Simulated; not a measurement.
# Cs2AgAuCl6, PBE: a self-consistent calculation at fixed positions

Program: an electronic-structure code (development build), plane waves with its own PAW datasets. The cell matches entry 1010145 of the Crystallography Open Database, at 1.015 times its volume per atom.

## Input

Lengths are in Å, energies in eV and positions fractional. Keys for the starting density, mixing and convergence are left out.

```yaml
crystal:
  lattice:
    - [0.0, 5.251738, 5.251738]
    - [5.251738, 0.0, 5.251738]
    - [5.251738, 5.251738, 0.0]
  atoms:
    - { symbol: Cs, position: [0.25, 0.25, 0.25] }
    - { symbol: Cs, position: [0.75, 0.75, 0.75] }
    - { symbol: Ag, position: [0.5, 0.5, 0.5] }
    - { symbol: Au, position: [0.0, 0.0, 0.0] }
    - { symbol: Cl, position: [0.76, 0.24, 0.24] }
    - { symbol: Cl, position: [0.24, 0.76, 0.24] }
    - { symbol: Cl, position: [0.24, 0.76, 0.76] }
    - { symbol: Cl, position: [0.76, 0.24, 0.76] }
    - { symbol: Cl, position: [0.24, 0.24, 0.76] }
    - { symbol: Cl, position: [0.76, 0.76, 0.24] }
kpoints:
  mp_grid: { grid: [3, 3, 3], shift: [0.0, 0.0, 0.0] }
magnetization:
  spin_polarized: false
scf:
  occupations: { method: fermi_dirac }
  lower_state_search: "off"
hamiltonian:
  pseudopotentials: { kind: paw }
  xc: pbe
basis:
  ecutwfc: 420
```

## Result

- Free energy: -38568.8204 eV per cell, -3856.8820 eV per atom (its zero depends on the PAW datasets)
- Energy extrapolated to zero smearing: -38568.7518 eV per cell
- Valence electrons: 98
- k-points at the start of the run: 4
- Spin: not polarised

Electrons near each atom are the smooth valence density's integral over a sphere (radii in Å: Cs 1.40, Ag 1.40, Au 1.40, Cl 1.28). The spheres may overlap, only waves up to 11 Å⁻¹ are summed, and the values aren't ionic charges.

| Atom | Electrons |
|---|---|
| Cs 1 | 6.68 |
| Cs 2 | 6.68 |
| Ag 3 | 17.80 |
| Au 4 | 17.70 |
| Cl 5 | 6.18 |
| Cl 6 | 6.18 |
| Cl 7 | 6.18 |
| Cl 8 | 6.18 |
| Cl 9 | 6.18 |
| Cl 10 | 6.18 |

Long-wave Fourier components of the smooth valence density, as the integral over the cell of the density times exp(-iG·r), in electrons:

| h k l | d, Å | Re | Im |
|---|---|---|---|
| 0 0 1 | 6.064 | 1.90 | 0.00 |
| 0 1 0 | 6.064 | 1.90 | 0.00 |
| 1 0 0 | 6.064 | 1.90 | 0.00 |
| 1 1 1 | 6.064 | 1.90 | 0.00 |
| 0 1 1 | 5.252 | 31.4 | 0.00 |
| 1 0 1 | 5.252 | 31.4 | 0.00 |
| 1 1 0 | 5.252 | 31.4 | 0.00 |
| 0 1 -1 | 3.713 | 27.4 | 0.00 |
| 1 0 -1 | 3.713 | 27.4 | 0.00 |
| 1 1 2 | 3.713 | 27.4 | 0.00 |
| 1 2 1 | 3.713 | 27.4 | 0.00 |
| 1 -1 0 | 3.713 | 27.4 | 0.00 |
| 2 1 1 | 3.713 | 27.4 | 0.00 |
| 0 1 2 | 3.167 | -1.41 | 0.00 |

This state isn't known to be the ground state.
